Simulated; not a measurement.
# S6ZnPt, r2SCAN: a self-consistent calculation at fixed positions

Program: an electronic-structure code (development build), plane waves with its own PAW datasets. The cell is a known structure type with other elements put in, then strained and with its atoms displaced. It was generated, and needn't be a real material.

## Input

Lengths are in Å, energies in eV and positions fractional. Keys for the starting density, mixing and convergence are left out.

```yaml
crystal:
  lattice:
    - [6.062194, -0.004356, 0.145951]
    - [-3.03487, 5.143617, 0.004909]
    - [-2.893352, 1.801642, 5.425237]
  atoms:
    - { symbol: S, position: [0.258894, 0.093774, 0.809983] }
    - { symbol: S, position: [0.917522, 0.386652, 0.782447] }
    - { symbol: S, position: [0.608393, 0.726891, 0.786614] }
    - { symbol: S, position: [0.75642, 0.90808, 0.238964] }
    - { symbol: S, position: [0.080527, 0.660297, 0.196147] }
    - { symbol: S, position: [0.392002, 0.272032, 0.209323] }
    - { symbol: Zn, position: [0.50022, 0.52224, 0.49258] }
    - { symbol: Pt, position: [0.991928, 0.994646, 0.997803] }
kpoints:
  mp_grid: { grid: [4, 4, 4], shift: [0.0, 0.5, 0.0] }
magnetization:
  spin_polarized: false
scf:
  occupations: { method: gaussian, width: 0.2376 }
  lower_state_search: "off"
hamiltonian:
  pseudopotentials: { kind: paw }
  xc: r2scan
basis:
  ecutwfc: 500
```

## Result

- Free energy: -21291.7416 eV per cell, -2661.4677 eV per atom (its zero depends on the PAW datasets)
- Energy extrapolated to zero smearing: -21291.6173 eV per cell
- Valence electrons: 66
- k-points at the start of the run: 32
- Spin: not polarised

Electrons near each atom are the smooth valence density's integral over a sphere (radii in Å: S 1.32, Zn 1.40, Pt 1.40). The spheres may overlap, only waves up to 11 Å⁻¹ are summed, and the values aren't ionic charges.

| Atom | Electrons |
|---|---|
| S 1 | 5.40 |
| S 2 | 5.18 |
| S 3 | 5.17 |
| S 4 | 5.28 |
| S 5 | 5.60 |
| S 6 | 5.09 |
| Zn 7 | 11.22 |
| Pt 8 | 18.04 |

Long-wave Fourier components of the smooth valence density, as its integral over the cell times exp(-iG·r), in electrons:

| h k l | d, Å | Re | Im |
|---|---|---|---|
| 0 0 1 | 5.465 | 11.3 | -0.39 |
| 1 0 0 | 5.053 | 5.15 | 0.88 |
| 1 -1 -1 | 4.939 | 6.26 | -1.58 |
| 0 1 0 | 4.862 | 4.85 | 2.70 |
| 1 -1 0 | 4.460 | 26.4 | 0.26 |
| 0 1 1 | 4.416 | 25.7 | -1.71 |
| 1 0 -1 | 4.287 | 24.5 | -1.19 |
| 1 0 1 | 3.317 | 20.0 | -0.19 |
| 1 -1 -2 | 3.183 | 18.9 | -0.88 |
| 0 1 -1 | 3.158 | 17.9 | -0.61 |
| 2 -1 -1 | 3.028 | 11.9 | 0.88 |
| 1 -2 -1 | 2.986 | 10.7 | 0.58 |
| 1 1 0 | 2.979 | 12.6 | -0.02 |
| 1 -1 1 | 2.812 | 1.54 | -2.62 |

This state isn't known to be the ground state.
